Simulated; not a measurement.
# La2O2I2, PBE: a self-consistent calculation at fixed positions

Program: an electronic-structure code (development build), plane waves with its own PAW datasets. The cell matches entry 9009171 of the Crystallography Open Database, at 0.982 times its volume per atom.

## Input

Lengths are in Å, energies in eV and positions fractional. Keys for the starting density, mixing and convergence are left out.

```yaml
crystal:
  lattice:
    - [4.119274, 0.0, 0.0]
    - [0.0, 4.119274, 0.0]
    - [0.0, 0.0, 9.071547]
  atoms:
    - { symbol: La, position: [0.0, 0.5, 0.135] }
    - { symbol: La, position: [0.5, 0.0, 0.865] }
    - { symbol: O, position: [0.0, 0.0, 0.0] }
    - { symbol: O, position: [0.5, 0.5, 0.0] }
    - { symbol: I, position: [0.0, 0.5, 0.66] }
    - { symbol: I, position: [0.5, 0.0, 0.34] }
kpoints:
  mp_grid: { grid: [5, 5, 2], shift: [0.5, 0.5, 0.0] }
magnetization:
  spin_polarized: false
scf:
  occupations: { method: fermi_dirac }
  lower_state_search: "off"
hamiltonian:
  pseudopotentials: { kind: paw }
  xc: pbe
basis:
  ecutwfc: 420
```

## Result

- Free energy: -28672.5964 eV per cell, -4778.7661 eV per atom (its zero depends on the PAW datasets)
- Energy extrapolated to zero smearing: -28672.5964 eV per cell
- Valence electrons: 68
- k-points at the start of the run: 12
- Spin: not polarised

Electrons near each atom are the smooth valence density's integral over a sphere (radii in Å: La 1.40, O 0.95, I 1.40). The spheres may overlap, only waves up to 11 Å⁻¹ are summed, and the values aren't ionic charges.

| Atom | Electrons |
|---|---|
| La 1 | 8.25 |
| La 2 | 8.25 |
| O 3 | 5.70 |
| O 4 | 5.70 |
| I 5 | 15.15 |
| I 6 | 15.15 |

Long-wave Fourier components of the smooth valence density, as its integral over the cell times exp(-iG·r), in electrons:

| h k l | d, Å | Re | Im |
|---|---|---|---|
| 0 0 1 | 9.072 | 7.35 | 0.00 |
| 0 0 2 | 4.536 | -2.09 | 0.00 |
| 0 1 1 | 3.751 | 0.00 | -12.0 |
| 0 1 -1 | 3.751 | 0.00 | 12.0 |
| 1 0 1 | 3.751 | 0.00 | 12.0 |
| 1 0 -1 | 3.751 | 0.00 | -12.0 |
| 0 1 2 | 3.049 | 0.00 | 26.9 |
| 0 1 -2 | 3.049 | 0.00 | -26.9 |
| 1 0 2 | 3.049 | 0.00 | -26.9 |
| 1 0 -2 | 3.049 | 0.00 | 26.9 |
| 0 0 3 | 3.024 | 22.5 | 0.00 |
| 1 1 0 | 2.913 | -18.4 | 0.00 |
| 1 -1 0 | 2.913 | -18.4 | 0.00 |
| 1 1 1 | 2.773 | 14.0 | 0.00 |

This state isn't known to be the ground state.
